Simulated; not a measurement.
# La2Tl2O2P2, a composed functional: a self-consistent calculation at fixed positions

Program: an electronic-structure code (development build), plane waves with its own PAW datasets. The cell is a known structure type with other elements put in, then strained and with its atoms displaced. It was generated, and needn't be a real material.

## Input

Lengths are in Å, energies in eV and positions fractional. Keys for the starting density, mixing and convergence are left out.

```yaml
crystal:
  lattice:
    - [4.179751, 0.101263, 0.023839]
    - [0.101263, 4.201927, 0.07676]
    - [0.047723, 0.153668, 8.741972]
  atoms:
    - { symbol: La, position: [0.241621, 0.273133, 0.155254] }
    - { symbol: La, position: [0.74412, 0.739606, 0.846157] }
    - { symbol: Tl, position: [0.755136, 0.293835, 0.50866] }
    - { symbol: Tl, position: [0.234136, 0.762658, 0.501503] }
    - { symbol: O, position: [0.747832, 0.2357, 0.014399] }
    - { symbol: O, position: [0.271826, 0.801602, 0.012513] }
    - { symbol: P, position: [0.222788, 0.274496, 0.63211] }
    - { symbol: P, position: [0.759847, 0.814497, 0.375263] }
kpoints:
  mp_grid: { grid: [3, 3, 1], shift: [0, 0, 0] }
magnetization:
  spin_polarized: false
scf:
  occupations: { method: fermi_dirac }
hamiltonian:
  pseudopotentials: { kind: paw }
  xc: { exchange: pbesol, correlation: pbesol, exx: { coeff: 0.245 } }
basis:
  ecutwfc: 420
```

## Result

The hybrid ran on the mesh above. Its free energy and density were then corrected to a 4×4×2 mesh, by adding the change that a PBEsol run showed between the two meshes.

- Free energy: -37667.8576 eV per cell, -4708.4822 eV per atom (its zero depends on the PAW datasets)
- Valence electrons: 70
- k-points at the start of the run: 5
- Spin: not polarised

Electrons near each atom are the smooth valence density's integral over a sphere (radii in Å: La 1.40, Tl 1.40, O 0.95, P 1.39). The spheres may overlap, only waves up to 11 Å⁻¹ are summed, and the values aren't ionic charges.

| Atom | Electrons |
|---|---|
| La 1 | 8.14 |
| La 2 | 8.06 |
| Tl 3 | 12.07 |
| Tl 4 | 12.05 |
| O 5 | 5.64 |
| O 6 | 5.64 |
| P 7 | 5.22 |
| P 8 | 5.14 |

Long-wave Fourier components of the smooth valence density, as its integral over the cell times exp(-iG·r), in electrons:

| h k l | d, Å | Re | Im |
|---|---|---|---|
| 0 0 1 | 8.737 | -7.48 | -0.16 |
| 0 0 2 | 4.369 | 24.4 | -3.03 |
| 0 1 0 | 4.196 | -0.12 | -0.13 |
| 1 0 0 | 4.176 | 1.19 | 0.12 |
| 0 1 1 | 3.836 | -2.40 | -1.50 |
| 1 0 1 | 3.782 | -7.72 | -0.17 |
| 1 0 -1 | 3.753 | 3.14 | 0.01 |
| 0 1 -1 | 3.731 | 7.50 | 0.57 |
| 0 1 2 | 3.081 | -11.2 | 1.61 |
| 1 1 0 | 3.034 | 10.8 | -2.80 |
| 1 0 2 | 3.034 | -10.3 | -0.18 |
| 1 0 -2 | 3.004 | 10.4 | 0.72 |
| 0 1 -2 | 2.974 | 12.2 | -0.87 |
| 0 0 3 | 2.913 | -9.44 | -1.06 |

This state isn't known to be the ground state.
